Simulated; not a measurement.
# Ir2Sn2, r2SCAN: a self-consistent calculation at fixed positions

Program: an electronic-structure code (development build), plane waves with its own PAW datasets. The cell is a known structure type with other elements put in, at an estimated volume. It was generated, and needn't be a real material.

## Input

Lengths are in Å, energies in eV and positions fractional. Keys for the starting density, mixing and convergence are left out.

```yaml
crystal:
  lattice:
    - [2.159903, 3.741061, 0.0]
    - [-2.159903, 3.741061, 0.0]
    - [0.0, 0.0, 5.529153]
  atoms:
    - { symbol: Ir, position: [0.0, 0.0, 0.0] }
    - { symbol: Ir, position: [0.0, 0.0, 0.5] }
    - { symbol: Sn, position: [0.33333, 0.33334, 0.25] }
    - { symbol: Sn, position: [0.66666, 0.66667, 0.75] }
kpoints:
  mp_grid: { grid: [5, 5, 3], shift: [0.0, 0.0, 0.5] }
magnetization:
  spin_polarized: false
scf:
  occupations: { method: fermi_dirac }
  lower_state_search: "off"
hamiltonian:
  pseudopotentials: { kind: paw }
  xc: r2scan
basis:
  ecutwfc: 500
```

## Result

- Free energy: -35974.9960 eV per cell, -8993.7490 eV per atom (its zero depends on the PAW datasets)
- Energy extrapolated to zero smearing: -35974.9441 eV per cell
- Valence electrons: 62
- k-points at the start of the run: 10
- Spin: not polarised

Electrons near each atom are the smooth valence density's integral over a sphere (radii in Å: Ir 1.40, Sn 1.40). The spheres may overlap, only waves up to 11 Å⁻¹ are summed, and the values aren't ionic charges.

| Atom | Electrons |
|---|---|
| Ir 1 | 15.90 |
| Ir 2 | 15.90 |
| Sn 3 | 12.18 |
| Sn 4 | 12.18 |

Long-wave Fourier components of the smooth valence density, as its integral over the cell times exp(-iG·r), in electrons:

| h k l | d, Å | Re | Im |
|---|---|---|---|
| 0 1 0 | 3.741 | 14.4 | 0.00 |
| 1 0 0 | 3.741 | 14.4 | 0.00 |
| 1 1 0 | 3.741 | 14.4 | 0.00 |
| 0 1 1 | 3.099 | -14.4 | 0.00 |
| 0 1 -1 | 3.099 | 14.4 | 0.00 |
| 1 0 1 | 3.099 | -14.4 | 0.00 |
| 1 0 -1 | 3.099 | 14.4 | 0.00 |
| 1 1 1 | 3.099 | 14.4 | 0.00 |
| 1 1 -1 | 3.099 | -14.4 | 0.00 |
| 0 0 2 | 2.765 | 3.12 | 0.00 |
| 0 1 2 | 2.223 | 19.6 | 0.00 |
| 0 1 -2 | 2.223 | 19.6 | 0.00 |
| 1 0 2 | 2.223 | 19.6 | 0.00 |
| 1 0 -2 | 2.223 | 19.6 | 0.00 |

This state isn't known to be the ground state.
